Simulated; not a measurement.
# C4Mo8, a composed functional: a self-consistent calculation at fixed positions

Program: an electronic-structure code (development build), plane waves with its own PAW datasets. The cell matches entry 1539795 of the Crystallography Open Database, at 0.963 times its volume per atom.

## Input

Lengths are in Å, energies in eV and positions fractional. Keys for the starting density, mixing and convergence are left out.

```yaml
crystal:
  lattice:
    - [4.67581635, 0.0, 0.0]
    - [0.0, 5.9496924, 0.0]
    - [0.0, 0.0, 5.14487924]
  atoms:
    - { symbol: C, position: [0.0, 0.375, 0.25] }
    - { symbol: C, position: [0.5, 0.125, 0.75] }
    - { symbol: C, position: [0.0, 0.625, 0.75] }
    - { symbol: C, position: [0.5, 0.875, 0.25] }
    - { symbol: Mo, position: [0.245, 0.125, 0.083] }
    - { symbol: Mo, position: [0.255, 0.375, 0.583] }
    - { symbol: Mo, position: [0.745, 0.375, 0.917] }
    - { symbol: Mo, position: [0.755, 0.125, 0.417] }
    - { symbol: Mo, position: [0.755, 0.875, 0.917] }
    - { symbol: Mo, position: [0.745, 0.625, 0.417] }
    - { symbol: Mo, position: [0.255, 0.625, 0.083] }
    - { symbol: Mo, position: [0.245, 0.875, 0.583] }
kpoints:
  mp_grid: { grid: [4, 3, 4], shift: [0.0, 0.0, 0.5] }
magnetization:
  spin_polarized: false
scf:
  occupations: { method: cold, width: 0.1872 }
  lower_state_search: "off"
hamiltonian:
  pseudopotentials: { kind: paw }
  xc:
    exchange: { pbe: { weight: 1.0, kappa: 0.547, mu: 0.1613 } }
    correlation: lyp
basis:
  ecutwfc: 420
```

## Result

- Free energy: -40275.0010 eV per cell, -3356.2501 eV per atom (its zero depends on the PAW datasets)
- Energy extrapolated to zero smearing: -40274.9965 eV per cell
- Valence electrons: 128
- k-points at the start of the run: 12
- Spin: not polarised

Electrons near each atom are the smooth valence density's integral over a sphere (radii in Å: C 1.06, Mo 1.40). The spheres may overlap, only waves up to 11 Å⁻¹ are summed, and the values aren't ionic charges.

| Atom | Electrons |
|---|---|
| C 1 | 4.35 |
| C 2 | 4.35 |
| C 3 | 4.35 |
| C 4 | 4.35 |
| Mo 5 | 13.15 |
| Mo 6 | 13.15 |
| Mo 7 | 13.15 |
| Mo 8 | 13.15 |
| Mo 9 | 13.15 |
| Mo 10 | 13.15 |
| Mo 11 | 13.15 |
| Mo 12 | 13.15 |

Long-wave Fourier components of the smooth valence density, as its integral over the cell times exp(-iG·r), in electrons:

| h k l | d, Å | Re | Im |
|---|---|---|---|
| 1 1 0 | 3.676 | -6.18 | 0.00 |
| 1 -1 0 | 3.676 | -6.18 | 0.00 |
| 1 1 1 | 2.991 | -7.29 | 0.00 |
| 1 1 -1 | 2.991 | 7.29 | 0.00 |
| 1 -1 1 | 2.991 | 7.29 | 0.00 |
| 1 -1 -1 | 2.991 | -7.29 | 0.00 |
| 0 2 1 | 2.575 | -17.6 | 0.00 |
| 0 2 -1 | 2.575 | 17.6 | 0.00 |
| 0 0 2 | 2.572 | 18.0 | 0.00 |
| 2 0 0 | 2.338 | -37.9 | 0.00 |
| 1 2 1 | 2.256 | -36.9 | 0.00 |
| 1 2 -1 | 2.256 | -36.9 | 0.00 |
| 1 -2 1 | 2.256 | 36.9 | 0.00 |
| 1 -2 -1 | 2.256 | 36.9 | 0.00 |

This state isn't known to be the ground state.
